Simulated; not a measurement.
# Br4, a composed functional: a self-consistent calculation at fixed positions

Program: an electronic-structure code (development build), plane waves with its own PAW datasets. The cell is a known structure type with other elements put in, at an estimated volume. It was generated, and needn't be a real material.

## Input

Lengths are in Å, energies in eV and positions fractional. Keys for the starting density, mixing and convergence are left out.

```yaml
crystal:
  lattice:
    - [3.217696, 2.299827, 0.0]
    - [3.217696, -2.299827, 0.0]
    - [0.0, 0.0, -8.508224]
  atoms:
    - { symbol: Br, position: [0.1224, 0.8776, 0.8978] }
    - { symbol: Br, position: [0.3776, 0.6224, 0.3978] }
    - { symbol: Br, position: [0.8776, 0.1224, 0.1022] }
    - { symbol: Br, position: [0.6224, 0.3776, 0.6022] }
kpoints:
  mp_grid: { grid: [3, 3, 1], shift: [0, 0, 0] }
magnetization:
  spin_polarized: false
scf:
  occupations: { method: gaussian, width: 0.013 }
hamiltonian:
  pseudopotentials: { kind: paw }
  xc:
    exchange: pbe
    correlation: pbe
    exx: { coeff: 0.245, omega: 0.289 }
basis:
  ecutwfc: 420
```

## Result

The hybrid ran on the mesh above. Its free energy and density were then corrected to a 5×5×2 mesh, by adding the change that a PBE run showed between the two meshes.

- Free energy: -11138.4166 eV per cell, -2784.6041 eV per atom (its zero depends on the PAW datasets)
- Valence electrons: 28
- k-points at the start of the run: 4
- Spin: not polarised

Electrons near each atom are the smooth valence density's integral over a sphere (radii in Å: Br 1.40). The spheres may overlap, only waves up to 11 Å⁻¹ are summed, and the values aren't ionic charges.

| Atom | Electrons |
|---|---|
| Br 1 | 6.31 |
| Br 2 | 6.31 |
| Br 3 | 6.31 |
| Br 4 | 6.31 |

Long-wave Fourier components of the smooth valence density, as its integral over the cell times exp(-iG·r), in electrons:

| h k l | d, Å | Re | Im |
|---|---|---|---|
| 0 0 2 | 4.254 | 5.05 | 0.00 |
| 0 1 1 | 3.425 | 7.85 | 0.00 |
| 0 1 -1 | 3.425 | 7.85 | 0.00 |
| 1 0 1 | 3.425 | 7.85 | 0.00 |
| 1 0 -1 | 3.425 | 7.85 | 0.00 |
| 1 1 0 | 3.218 | 12.2 | 0.00 |
| 0 1 2 | 2.810 | -6.62 | 0.00 |
| 0 1 -2 | 2.810 | 6.62 | 0.00 |
| 1 0 2 | 2.810 | 6.62 | 0.00 |
| 1 0 -2 | 2.810 | -6.62 | 0.00 |
| 1 1 2 | 2.566 | 2.35 | 0.00 |
| 1 1 -2 | 2.566 | 2.35 | 0.00 |
| 1 -1 0 | 2.300 | 0.36 | 0.00 |
| 0 1 3 | 2.260 | -1.76 | 0.00 |

This state isn't known to be the ground state.
